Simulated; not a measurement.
# Ag2O2Cu, PBEsol with spin-orbit coupling: a self-consistent calculation at fixed positions

Program: an electronic-structure code (development build), plane waves with its own PAW datasets. The cell is a known structure type with other elements put in, at an estimated volume. It was generated, and needn't be a real material.

## Input

Lengths are in Å, energies in eV and positions fractional. Keys for the starting density, mixing and convergence are left out.

```yaml
crystal:
  lattice:
    - [2.935863, 0.0, 0.0]
    - [-1.467931, 2.542534, 0.0]
    - [-1.467931, 0.847511, 8.088423]
  atoms:
    - { symbol: Ag, position: [0.2137, 0.7863, 0.6411] }
    - { symbol: Ag, position: [0.7863, 0.2137, 0.3589] }
    - { symbol: O, position: [0.3762, 0.6238, 0.1286] }
    - { symbol: O, position: [0.6238, 0.3762, 0.8714] }
    - { symbol: Cu, position: [0.0, 0.0, 0.0], spin: 1, spin_axis: [-0.17763, 0.10255, 0.97874] }
kpoints:
  mp_grid: { grid: [7, 7, 3], shift: [0.5, 0.5, 0.5] }
magnetization:
  noncollinear: true
  spin_orbit: true
scf:
  occupations: { method: fermi_dirac }
hamiltonian:
  pseudopotentials: { kind: paw_fr }
  xc: pbesol
basis:
  ecutwfc: 420
```

## Result

- Free energy: -22756.0630 eV per cell, -4551.2126 eV per atom (its zero depends on the PAW datasets)
- Energy extrapolated to zero smearing: -22756.0027 eV per cell
- Valence electrons: 69
- k-points at the start of the run: 74
- Spin: spinor wavefunctions
- Total spin moment of the cell: about (0.0, 0.0, 0.0) μB

Electrons near each atom are the smooth valence density's integral over a sphere (radii in Å: Ag 1.40, O 0.95, Cu 1.40). The spheres may overlap, only waves up to 11 Å⁻¹ are summed, and the values aren't ionic charges. The spin moments are the program's own, under a smooth weight round each atom that overlaps its neighbours', so an atom can show some of a neighbour's spin and they needn't add up to the total.

| Atom | Electrons | Spin moment (x, y, z), μB |
|---|---|---|
| Ag 1 | 18.00 | 0.00, 0.00, 0.00 |
| Ag 2 | 18.00 | 0.00, 0.00, 0.00 |
| O 3 | 5.56 | 0.00, 0.00, 0.01 |
| O 4 | 5.56 | 0.00, 0.00, 0.01 |
| Cu 5 | 19.33 | 0.00, 0.00, 0.01 |

Long-wave Fourier components of the smooth valence density, as its integral over the cell times exp(-iG·r), in electrons:

| h k l | d, Å | Re | Im |
|---|---|---|---|
| 0 0 1 | 8.088 | 3.57 | 0.00 |
| 0 0 2 | 4.044 | 9.72 | 0.00 |
| 0 0 3 | 2.696 | 28.0 | 0.00 |
| 0 1 0 | 2.529 | 12.7 | 0.00 |
| 1 0 0 | 2.529 | 12.7 | 0.00 |
| 1 -1 -1 | 2.529 | 12.7 | 0.00 |
| 0 1 1 | 2.489 | -6.08 | 0.00 |
| 1 0 -1 | 2.489 | -6.08 | 0.00 |
| 1 -1 0 | 2.489 | -6.08 | 0.00 |
| 0 1 -1 | 2.345 | 17.9 | 0.00 |
| 1 0 1 | 2.345 | 17.9 | 0.00 |
| 1 -1 -2 | 2.345 | 17.9 | 0.00 |
| 0 1 2 | 2.252 | 35.0 | 0.00 |
| 1 0 -2 | 2.252 | 35.0 | 0.00 |

This state isn't known to be the ground state.
